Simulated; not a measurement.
# Ni2S2Tl, r2SCAN: a self-consistent calculation at fixed positions

Program: an electronic-structure code (development build), plane waves with its own PAW datasets. The cell matches entry 1538745 of the Crystallography Open Database, at 1.023 times its volume per atom.

## Input

Lengths are in Å, energies in eV and positions fractional. Keys for the starting density, mixing and convergence are left out.

```yaml
crystal:
  lattice:
    - [-1.91041421, 1.91041421, 6.43354151]
    - [1.91041421, -1.91041421, 6.43354151]
    - [1.91041421, 1.91041421, -6.43354151]
  atoms:
    - { symbol: Ni, position: [0.75, 0.25, 0.5], spin: 2.0 }
    - { symbol: Ni, position: [0.25, 0.75, 0.5], spin: -2.0 }
    - { symbol: S, position: [0.36, 0.36, 0.0] }
    - { symbol: S, position: [0.64, 0.64, 0.0] }
    - { symbol: Tl, position: [0.0, 0.0, 0.0] }
kpoints:
  mp_grid: { grid: [5, 5, 7], shift: [0.0, 0.0, 0.0] }
magnetization:
  spin_polarized: true
scf:
  occupations: { method: fermi_dirac }
hamiltonian:
  pseudopotentials: { kind: paw }
  xc: r2scan
basis:
  ecutwfc: 500
```

## Result

- Free energy: -24962.4864 eV per cell, -4992.4973 eV per atom (its zero depends on the PAW datasets)
- Energy extrapolated to zero smearing: -24962.4370 eV per cell
- Valence electrons: 61
- k-points at the start of the run: 54
- Spin: collinear
- Total spin moment of the cell: about -2.9 μB

Electrons near each atom are the smooth valence density's integral over a sphere (radii in Å: Ni 1.38, S 1.32, Tl 1.40). The spheres may overlap, only waves up to 11 Å⁻¹ are summed, and the values aren't ionic charges. The spin moments are the program's own, from other spheres that don't overlap.

| Atom | Electrons | Spin moment, μB |
|---|---|---|
| Ni 1 | 17.60 | -1.13 |
| Ni 2 | 17.60 | -1.13 |
| S 3 | 5.39 | -0.25 |
| S 4 | 5.39 | -0.25 |
| Tl 5 | 11.21 | -0.03 |

Long-wave Fourier components of the smooth valence density, as its integral over the cell times exp(-iG·r), in electrons:

| h k l | d, Å | Re | Im |
|---|---|---|---|
| 1 1 -1 | 6.434 | -24.4 | 0.00 |
| 1 0 -1 | 3.663 | 3.86 | 0.00 |
| 0 1 0 | 3.663 | 3.86 | 0.00 |
| 0 1 -1 | 3.663 | 3.86 | 0.00 |
| 1 0 0 | 3.663 | 3.86 | 0.00 |
| 2 2 -2 | 3.217 | 30.0 | 0.00 |
| 2 1 -2 | 2.853 | 10.7 | 0.00 |
| 1 2 -2 | 2.853 | 10.7 | 0.00 |
| 1 2 -1 | 2.853 | 10.7 | 0.00 |
| 2 1 -1 | 2.853 | 10.7 | 0.00 |
| 0 0 1 | 2.702 | -15.3 | 0.00 |
| 1 -1 0 | 2.702 | -15.3 | 0.00 |
| 1 1 -2 | 2.491 | 29.5 | 0.00 |
| 2 0 -1 | 2.491 | 29.5 | 0.00 |

This state isn't known to be the ground state.
